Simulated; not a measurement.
# NbP, r2SCAN: a self-consistent calculation at fixed positions

Program: an electronic-structure code (development build), plane waves with its own PAW datasets. The cell is a known structure type with other elements put in, at an estimated volume. It was generated, and needn't be a real material.

## Input

Lengths are in Å, energies in eV and positions fractional. Keys for the starting density, mixing and convergence are left out.

```yaml
crystal:
  lattice:
    - [0.0, 2.58112868, 2.58112868]
    - [2.58112868, 0.0, 2.58112868]
    - [2.58112868, 2.58112868, 0.0]
  atoms:
    - { symbol: Nb, position: [0.0, 0.0, 0.0], spin: 2.0 }
    - { symbol: P, position: [0.5, 0.5, 0.5] }
kpoints:
  mp_grid: { grid: [6, 6, 6], shift: [0.0, 0.0, 0.0] }
magnetization:
  spin_polarized: true
scf:
  occupations: { method: fermi_dirac }
hamiltonian:
  pseudopotentials: { kind: paw }
  xc: r2scan
basis:
  ecutwfc: 500
```

## Result

- Free energy: -5324.1470 eV per cell, -2662.0735 eV per atom (its zero depends on the PAW datasets)
- Energy extrapolated to zero smearing: -5324.1122 eV per cell
- Valence electrons: 18
- k-points at the start of the run: 16
- Spin: collinear, with every site's spin moment under 0.01 μB

Electrons near each atom are the smooth valence density's integral over a sphere (radii in Å: Nb 1.40, P 1.39). The spheres may overlap, only waves up to 11 Å⁻¹ are summed, and the values aren't ionic charges.

| Atom | Electrons |
|---|---|
| Nb 1 | 11.33 |
| P 2 | 4.95 |

Long-wave Fourier components of the smooth valence density, as its integral over the cell times exp(-iG·r), in electrons:

| h k l | d, Å | Re | Im |
|---|---|---|---|
| 0 0 1 | 2.980 | 4.90 | 0.00 |
| 0 1 0 | 2.980 | 4.90 | 0.00 |
| 1 0 0 | 2.980 | 4.90 | 0.00 |
| 1 1 1 | 2.980 | 4.90 | 0.00 |
| 0 1 1 | 2.581 | 6.78 | 0.00 |
| 1 0 1 | 2.581 | 6.78 | 0.00 |
| 1 1 0 | 2.581 | 6.78 | 0.00 |
| 0 1 -1 | 1.825 | 3.13 | 0.00 |
| 1 0 -1 | 1.825 | 3.13 | 0.00 |
| 1 1 2 | 1.825 | 3.13 | 0.00 |
| 1 -1 0 | 1.825 | 3.13 | 0.00 |
| 1 2 1 | 1.825 | 3.13 | 0.00 |
| 2 1 1 | 1.825 | 3.13 | 0.00 |
| 0 1 2 | 1.556 | 2.24 | 0.00 |

This state isn't known to be the ground state.
